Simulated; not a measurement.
# In2Sb4S8Br2, a composed functional: a self-consistent calculation at fixed positions

Program: an electronic-structure code (development build), plane waves with its own PAW datasets. The cell is strained, with displaced atoms. It was generated, and needn't be a real material.

## Input

Lengths are in Å, energies in eV and positions fractional. Keys for the starting density, mixing and convergence are left out.

```yaml
crystal:
  lattice:
    - [0.086919, 3.824377, -0.073819]
    - [9.886884, -1.685427, 0.140296]
    - [-4.404244, 2.007437, -9.910596]
  atoms:
    - { symbol: In, position: [0.325825, 0.117855, 0.431851] }
    - { symbol: In, position: [0.651101, 0.888137, 0.571001] }
    - { symbol: Sb, position: [0.016189, 0.308752, 0.228057] }
    - { symbol: Sb, position: [0.971369, 0.692343, 0.772223] }
    - { symbol: Sb, position: [0.723562, 0.325087, 0.907766] }
    - { symbol: Sb, position: [0.26843, 0.682062, 0.090418] }
    - { symbol: S, position: [0.225033, 0.062203, 0.649639] }
    - { symbol: S, position: [0.792385, 0.931304, 0.334053] }
    - { symbol: S, position: [0.315319, 0.511016, 0.855235] }
    - { symbol: S, position: [0.698327, 0.487362, 0.117432] }
    - { symbol: S, position: [0.069732, 0.189603, 0.985006] }
    - { symbol: S, position: [0.887464, 0.807143, 0.040324] }
    - { symbol: S, position: [0.52227, 0.131978, 0.230976] }
    - { symbol: S, position: [0.571516, 0.86948, 0.790385] }
    - { symbol: Br, position: [0.911086, 0.310849, 0.516838] }
    - { symbol: Br, position: [0.100348, 0.678541, 0.476649] }
kpoints:
  mp_grid: { grid: [5, 2, 2], shift: [0.5, 0.5, 0.5] }
magnetization:
  spin_polarized: false
scf:
  occupations: { method: fermi_dirac, width: 0.0364 }
  lower_state_search: "off"
hamiltonian:
  pseudopotentials: { kind: paw }
  xc: { exchange: { rpw86: 0.37, b88: 0.63 }, correlation: pbe }
basis:
  ecutwfc: 420
```

## Result

- Free energy: -50205.2624 eV per cell, -3137.8289 eV per atom (its zero depends on the PAW datasets)
- Energy extrapolated to zero smearing: -50205.2624 eV per cell
- Valence electrons: 148
- k-points at the start of the run: 10
- Spin: not polarised

Electrons near each atom are the smooth valence density's integral over a sphere (radii in Å: In 1.40, Sb 1.40, S 1.32, Br 1.40). The spheres may overlap, only waves up to 11 Å⁻¹ are summed, and the values aren't ionic charges.

| Atom | Electrons |
|---|---|
| In 1 | 11.75 |
| In 2 | 11.59 |
| Sb 3 | 13.05 |
| Sb 4 | 12.97 |
| Sb 5 | 13.21 |
| Sb 6 | 13.17 |
| S 7 | 5.42 |
| S 8 | 5.34 |
| S 9 | 5.37 |
| S 10 | 5.58 |
| S 11 | 5.40 |
| S 12 | 5.44 |
| S 13 | 5.48 |
| S 14 | 5.38 |
| Br 15 | 6.23 |
| Br 16 | 6.14 |

Long-wave Fourier components of the smooth valence density, as its integral over the cell times exp(-iG·r), in electrons:

| h k l | d, Å | Re | Im |
|---|---|---|---|
| 0 0 1 | 9.821 | 7.10 | -0.61 |
| 0 1 0 | 9.000 | 1.55 | -0.05 |
| 0 1 -1 | 8.709 | -10.0 | 2.32 |
| 0 1 1 | 5.569 | -45.2 | 0.21 |
| 0 1 -2 | 5.364 | -13.7 | 0.13 |
| 0 2 -1 | 4.957 | -9.24 | -0.16 |
| 0 0 2 | 4.910 | 5.63 | -0.35 |
| 0 2 0 | 4.500 | -27.5 | 0.39 |
| 0 2 -2 | 4.355 | -0.94 | -1.38 |
| 1 0 0 | 3.747 | 13.1 | 2.67 |
| 1 -1 1 | 3.715 | 5.01 | 1.48 |
| 0 1 2 | 3.704 | 20.9 | -1.55 |
| 1 0 1 | 3.679 | -6.25 | 1.14 |
| 0 1 -3 | 3.602 | -19.0 | -3.06 |

This state isn't known to be the ground state.
